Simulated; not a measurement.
# Eu2Ga8, r2SCAN: a self-consistent calculation at fixed positions

Program: an electronic-structure code (development build), plane waves with its own PAW datasets. The cell is a known structure type with other elements put in, at an estimated volume. It was generated, and needn't be a real material.

## Input

Lengths are in Å, energies in eV and positions fractional. Keys for the starting density, mixing and convergence are left out.

```yaml
crystal:
  lattice:
    - [0.0, 9.01216037, 0.0]
    - [4.50608019, 0.0, 0.0]
    - [2.25304009, 2.25304009, -5.45499558]
  atoms:
    - { symbol: Eu, position: [0.0, 0.0, 0.0] }
    - { symbol: Eu, position: [0.5, 0.0, 0.0] }
    - { symbol: Ga, position: [0.19, 0.38, 0.24] }
    - { symbol: Ga, position: [0.69, 0.38, 0.24] }
    - { symbol: Ga, position: [0.31, 0.62, 0.76] }
    - { symbol: Ga, position: [0.81, 0.62, 0.76] }
    - { symbol: Ga, position: [0.375, 0.25, 0.5] }
    - { symbol: Ga, position: [0.875, 0.25, 0.5] }
    - { symbol: Ga, position: [0.125, 0.75, 0.5] }
    - { symbol: Ga, position: [0.625, 0.75, 0.5] }
kpoints:
  mp_grid: { grid: [2, 4, 4], shift: [0.0, 0.0, 0.5] }
magnetization:
  spin_polarized: true
scf:
  occupations: { method: gaussian, width: 0.0106 }
hamiltonian:
  pseudopotentials: { kind: paw }
  xc: r2scan
basis:
  ecutwfc: 500
```

## Result

- Free energy: -47887.4675 eV per cell, -4788.7468 eV per atom (its zero depends on the PAW datasets)
- Energy extrapolated to zero smearing: -47887.4675 eV per cell
- Valence electrons: 138
- k-points at the start of the run: 16 (the crystal's symmetry wasn't imposed)
- Spin: collinear
- Total spin moment of the cell: about 14.0 μB

Electrons near each atom are the smooth valence density's integral over a sphere (radii in Å: Eu 1.40, Ga 1.40). The spheres may overlap, only waves up to 11 Å⁻¹ are summed, and the values aren't ionic charges. The spin moments are the program's own, from other spheres that don't overlap.

| Atom | Electrons | Spin moment, μB |
|---|---|---|
| Eu 1 | 14.67 | 6.91 |
| Eu 2 | 14.67 | 6.91 |
| Ga 3 | 12.05 | -0.02 |
| Ga 4 | 12.05 | -0.02 |
| Ga 5 | 12.05 | -0.02 |
| Ga 6 | 12.05 | -0.02 |
| Ga 7 | 11.98 | -0.01 |
| Ga 8 | 11.98 | -0.01 |
| Ga 9 | 11.98 | -0.01 |
| Ga 10 | 11.98 | -0.01 |

Long-wave Fourier components of the smooth valence density, as its integral over the cell times exp(-iG·r), in electrons:

| h k l | d, Å | Re | Im |
|---|---|---|---|
| 0 0 1 | 5.455 | -15.2 | 0.00 |
| 0 1 0 | 4.165 | -6.47 | 0.00 |
| 0 1 1 | 4.165 | -6.47 | 0.00 |
| 2 0 0 | 4.165 | -6.47 | 0.00 |
| 2 0 1 | 4.165 | -6.47 | 0.00 |
| 2 1 1 | 3.186 | 20.3 | 0.00 |
| 2 -1 0 | 3.186 | 20.3 | 0.00 |
| 0 1 -1 | 2.830 | 41.0 | 0.00 |
| 2 0 -1 | 2.830 | 41.0 | 0.00 |
| 0 1 2 | 2.830 | 41.0 | 0.00 |
| 2 0 2 | 2.830 | 41.0 | 0.00 |
| 2 1 0 | 2.751 | 54.8 | 0.00 |
| 2 -1 1 | 2.751 | 54.8 | 0.00 |
| 2 -1 -1 | 2.751 | 54.8 | 0.00 |

This state isn't known to be the ground state.
